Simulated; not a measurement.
# F6CeCs2Na, a composed functional: a self-consistent calculation at fixed positions

Program: an electronic-structure code (development build), plane waves with its own PAW datasets. The cell is a known structure type with other elements put in, at an estimated volume. It was generated, and needn't be a real material.

## Input

Lengths are in Å, energies in eV and positions fractional. Keys for the starting density, mixing and convergence are left out.

```yaml
crystal:
  lattice:
    - [0.0, 4.608166, 4.608166]
    - [4.608166, 0.0, 4.608166]
    - [4.608166, 4.608166, 0.0]
  atoms:
    - { symbol: F, position: [0.75, 0.25, 0.25] }
    - { symbol: F, position: [0.25, 0.75, 0.25] }
    - { symbol: F, position: [0.25, 0.75, 0.75] }
    - { symbol: F, position: [0.75, 0.25, 0.75] }
    - { symbol: F, position: [0.25, 0.25, 0.75] }
    - { symbol: F, position: [0.75, 0.75, 0.25] }
    - { symbol: Ce, position: [0.0, 0.0, 0.0] }
    - { symbol: Cs, position: [0.25, 0.25, 0.25] }
    - { symbol: Cs, position: [0.75, 0.75, 0.75] }
    - { symbol: Na, position: [0.5, 0.5, 0.5] }
kpoints:
  mp_grid: { grid: [4, 4, 4], shift: [0.0, 0.0, 0.0] }
magnetization:
  spin_polarized: false
scf:
  occupations: { method: cold, width: 0.1432 }
  lower_state_search: "off"
hamiltonian:
  pseudopotentials: { kind: paw }
  xc: { exchange: { rpw86: 0.65, b88: 0.35 }, correlation: pbe }
basis:
  ecutwfc: 420
```

## Result

- Free energy: -24439.7706 eV per cell, -2443.9771 eV per atom (its zero depends on the PAW datasets)
- Energy extrapolated to zero smearing: -24439.7465 eV per cell
- Valence electrons: 81
- k-points at the start of the run: 8
- Spin: not polarised

Electrons near each atom are the smooth valence density's integral over a sphere (radii in Å: F 0.96, Ce 1.40, Cs 1.40, Na 1.40). The spheres may overlap, only waves up to 11 Å⁻¹ are summed, and the values aren't ionic charges.

| Atom | Electrons |
|---|---|
| F 1 | 6.70 |
| F 2 | 6.70 |
| F 3 | 6.70 |
| F 4 | 6.70 |
| F 5 | 6.70 |
| F 6 | 6.70 |
| Ce 7 | 9.40 |
| Cs 8 | 6.68 |
| Cs 9 | 6.68 |
| Na 10 | 8.41 |

Long-wave Fourier components of the smooth valence density, as its integral over the cell times exp(-iG·r), in electrons:

| h k l | d, Å | Re | Im |
|---|---|---|---|
| 0 0 1 | 5.321 | 0.46 | 0.00 |
| 0 1 0 | 5.321 | 0.46 | 0.00 |
| 1 0 0 | 5.321 | 0.46 | 0.00 |
| 1 1 1 | 5.321 | 0.46 | 0.00 |
| 0 1 1 | 4.608 | 17.3 | 0.00 |
| 1 0 1 | 4.608 | 17.3 | 0.00 |
| 1 1 0 | 4.608 | 17.3 | 0.00 |
| 0 1 -1 | 3.259 | 7.60 | 0.00 |
| 1 0 -1 | 3.259 | 7.60 | 0.00 |
| 1 1 2 | 3.259 | 7.60 | 0.00 |
| 1 2 1 | 3.259 | 7.60 | 0.00 |
| 1 -1 0 | 3.259 | 7.60 | 0.00 |
| 2 1 1 | 3.259 | 7.60 | 0.00 |
| 0 1 2 | 2.779 | -2.35 | 0.00 |

This state isn't known to be the ground state.
